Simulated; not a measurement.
# Ge2ZrHoS2, PBE: a self-consistent calculation at fixed positions

Program: an electronic-structure code (development build), plane waves with its own PAW datasets. The cell is a crystal's, with a point defect. It was generated, and needn't be a real material.

## Input

Lengths are in Å, energies in eV and positions fractional. Keys for the starting density, mixing and convergence are left out.

```yaml
crystal:
  lattice:
    - [3.797597, 0.026554, -0.013487]
    - [0.026554, 3.782584, 0.008673]
    - [-0.029889, 0.01922, 8.565601]
  atoms:
    - { symbol: Ge, position: [0.004037, 0.993388, 0.997333] }
    - { symbol: Ge, position: [0.496964, 0.514582, 0.995012] }
    - { symbol: Zr, position: [0.990568, 0.503389, 0.285217] }
    - { symbol: Ho, position: [0.498273, 0.00279, 0.717775] }
    - { symbol: S, position: [0.982689, 0.506617, 0.616357] }
    - { symbol: S, position: [0.483287, 0.008958, 0.377595] }
kpoints:
  mp_grid: { grid: [5, 5, 2], shift: [0.5, 0.5, 0.0] }
magnetization:
  spin_polarized: true
scf:
  occupations: { method: cold, width: 0.0632 }
hamiltonian:
  pseudopotentials: { kind: paw }
  xc: pbe
basis:
  ecutwfc: 420
```

## Result

- Free energy: -25904.1512 eV per cell, -4317.3585 eV per atom (its zero depends on the PAW datasets)
- Energy extrapolated to zero smearing: -25904.1512 eV per cell
- Valence electrons: 73
- k-points at the start of the run: 26
- Spin: collinear
- Total spin moment of the cell: about 3.8 μB

Electrons near each atom are the smooth valence density's integral over a sphere (radii in Å: Ge 1.40, Zr 1.40, Ho 1.40, S 1.32). The spheres may overlap, only waves up to 11 Å⁻¹ are summed, and the values aren't ionic charges. The spin moments are the program's own, from other spheres that don't overlap.

| Atom | Electrons | Spin moment, μB |
|---|---|---|
| Ge 1 | 12.99 | -0.01 |
| Ge 2 | 12.99 | -0.01 |
| Zr 3 | 9.80 | 0.02 |
| Ho 4 | 18.88 | 3.75 |
| S 5 | 5.39 | 0.01 |
| S 6 | 5.34 | 0.01 |

Long-wave Fourier components of the smooth valence density, as its integral over the cell times exp(-iG·r), in electrons:

| h k l | d, Å | Re | Im |
|---|---|---|---|
| 0 0 1 | 8.565 | 12.2 | 9.17 |
| 0 0 2 | 4.283 | 0.96 | -1.95 |
| 1 0 0 | 3.797 | -8.09 | -0.20 |
| 0 1 0 | 3.782 | 8.11 | 1.29 |
| 1 0 -1 | 3.481 | 1.31 | 16.2 |
| 0 1 1 | 3.466 | -1.20 | 17.9 |
| 1 0 1 | 3.462 | 1.45 | -17.2 |
| 0 1 -1 | 3.454 | -1.46 | -14.9 |
| 0 0 3 | 2.855 | 32.2 | -4.74 |
| 1 0 -2 | 2.851 | 6.81 | -2.91 |
| 0 1 2 | 2.841 | -7.06 | -1.53 |
| 1 0 2 | 2.831 | 7.51 | 1.81 |
| 0 1 -2 | 2.829 | -7.12 | 4.26 |
| 1 1 0 | 2.699 | -3.76 | -0.88 |

This state isn't known to be the ground state. An open f shell has many self-consistent states, and a run often ends in a higher one.
